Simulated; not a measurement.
# Lu2Br2O2, a composed functional: a self-consistent calculation at fixed positions

Program: an electronic-structure code (development build), plane waves with its own PAW datasets. The cell is a known structure type with other elements put in, then strained and with its atoms displaced. It was generated, and needn't be a real material.

## Input

Lengths are in Å, energies in eV and positions fractional. Keys for the starting density, mixing and convergence are left out.

```yaml
crystal:
  lattice:
    - [3.760855, -0.002874, 0.016276]
    - [-0.002874, 3.74983, -0.041627]
    - [0.038762, -0.099134, 8.725896]
  atoms:
    - { symbol: Lu, position: [0.744648, 0.743364, 0.378524] }
    - { symbol: Lu, position: [0.261669, 0.271505, 0.624187] }
    - { symbol: Br, position: [0.248968, 0.247883, 0.179384] }
    - { symbol: Br, position: [0.748238, 0.758093, 0.819478] }
    - { symbol: O, position: [0.768072, 0.254618, 0.500174] }
    - { symbol: O, position: [0.266756, 0.7669, 0.503109] }
kpoints:
  mp_grid: { grid: [5, 5, 2], shift: [0.5, 0.5, 0.5] }
magnetization:
  spin_polarized: false
scf:
  occupations: { method: fermi_dirac }
  lower_state_search: "off"
hamiltonian:
  pseudopotentials: { kind: paw }
  xc: { exchange: r2scan, correlation: pbe }
basis:
  ecutwfc: 500
```

## Result

- Free energy: -36219.0369 eV per cell, -6036.5061 eV per atom (its zero depends on the PAW datasets)
- Energy extrapolated to zero smearing: -36219.0369 eV per cell
- Valence electrons: 76
- k-points at the start of the run: 25
- Spin: not polarised

Electrons near each atom are the smooth valence density's integral over a sphere (radii in Å: Lu 1.40, Br 1.40, O 0.95). The spheres may overlap, only waves up to 11 Å⁻¹ are summed, and the values aren't ionic charges.

| Atom | Electrons |
|---|---|
| Lu 1 | 23.08 |
| Lu 2 | 23.07 |
| Br 3 | 6.14 |
| Br 4 | 6.15 |
| O 5 | 5.89 |
| O 6 | 5.89 |

Long-wave Fourier components of the smooth valence density, as its integral over the cell times exp(-iG·r), in electrons:

| h k l | d, Å | Re | Im |
|---|---|---|---|
| 0 0 1 | 8.724 | -40.0 | 0.43 |
| 0 0 2 | 4.362 | 6.07 | -0.29 |
| 1 0 0 | 3.761 | -2.03 | 0.04 |
| 0 1 0 | 3.749 | -2.74 | 0.13 |
| 0 1 -1 | 3.473 | -16.8 | 0.77 |
| 1 0 1 | 3.465 | 20.5 | -0.87 |
| 1 0 -1 | 3.443 | -17.8 | 0.34 |
| 0 1 1 | 3.417 | 20.9 | -1.41 |
| 0 0 3 | 2.908 | 8.78 | -0.36 |
| 0 1 -2 | 2.875 | 37.5 | -1.10 |
| 1 0 2 | 2.861 | -37.6 | 1.20 |
| 1 0 -2 | 2.836 | 37.4 | -0.12 |
| 0 1 2 | 2.812 | -36.5 | 2.11 |
| 1 -1 0 | 2.657 | 27.8 | 1.33 |

This state isn't known to be the ground state.
